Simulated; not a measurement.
# Eu2I2O2, a composed functional: a self-consistent calculation at fixed positions

Program: an electronic-structure code (development build), plane waves with its own PAW datasets. The cell is a known structure type with other elements put in, at an estimated volume. It was generated, and needn't be a real material.

## Input

Lengths are in Å, energies in eV and positions fractional. Keys for the starting density, mixing and convergence are left out.

```yaml
crystal:
  lattice:
    - [3.957245, 0.0, 0.0]
    - [0.0, 3.957245, 0.0]
    - [0.0, 0.0, 9.42416]
  atoms:
    - { symbol: Eu, position: [0.75, 0.75, 0.38386], spin: 7.0 }
    - { symbol: Eu, position: [0.25, 0.25, 0.61614], spin: 7.0 }
    - { symbol: I, position: [0.25, 0.25, 0.17918] }
    - { symbol: I, position: [0.75, 0.75, 0.82082] }
    - { symbol: O, position: [0.75, 0.25, 0.5] }
    - { symbol: O, position: [0.25, 0.75, 0.5] }
kpoints:
  mp_grid: { grid: [3, 3, 1], shift: [0, 0, 0] }
magnetization:
  spin_polarized: true
scf:
  occupations: { method: fermi_dirac }
hamiltonian:
  pseudopotentials: { kind: paw }
  xc: { exchange: pbesol, correlation: pbesol, exx: { coeff: 0.054 } }
basis:
  ecutwfc: 420
```

## Result

The hybrid ran on the mesh above. Its free energy and density were then corrected to a 5×5×2 mesh, by adding the change that a PBEsol run showed between the two meshes.

- Free energy: -33348.5897 eV per cell, -5558.0983 eV per atom (its zero depends on the PAW datasets)
- Valence electrons: 80
- k-points at the start of the run: 3
- Spin: collinear
- Total spin moment of the cell: about 12.0 μB

Electrons near each atom are the smooth valence density's integral over a sphere (radii in Å: Eu 1.40, I 1.40, O 0.95). The spheres may overlap, only waves up to 11 Å⁻¹ are summed, and the values aren't ionic charges. The spin moments are the program's own, from other spheres that don't overlap.

| Atom | Electrons | Spin moment, μB |
|---|---|---|
| Eu 1 | 14.86 | 6.02 |
| Eu 2 | 14.86 | 6.02 |
| I 3 | 15.10 | -0.13 |
| I 4 | 15.10 | -0.13 |
| O 5 | 5.72 | -0.12 |
| O 6 | 5.72 | -0.12 |

Long-wave Fourier components of the smooth valence density, as its integral over the cell times exp(-iG·r), in electrons:

| h k l | d, Å | Re | Im |
|---|---|---|---|
| 0 0 1 | 9.424 | -21.4 | 0.00 |
| 0 0 2 | 4.712 | -3.14 | 0.00 |
| 0 1 1 | 3.649 | -6.40 | 0.00 |
| 0 1 -1 | 3.649 | 6.40 | 0.00 |
| 1 0 1 | 3.649 | -6.40 | 0.00 |
| 1 0 -1 | 3.649 | 6.40 | 0.00 |
| 0 0 3 | 3.141 | -18.1 | 0.00 |
| 0 1 2 | 3.030 | -35.1 | 0.00 |
| 0 1 -2 | 3.030 | 35.1 | 0.00 |
| 1 0 2 | 3.030 | -35.1 | 0.00 |
| 1 0 -2 | 3.030 | 35.1 | 0.00 |
| 1 1 0 | 2.798 | -28.3 | 0.00 |
| 1 -1 0 | 2.798 | 28.3 | 0.00 |
| 1 1 1 | 2.682 | -3.34 | 0.00 |

This state isn't known to be the ground state.
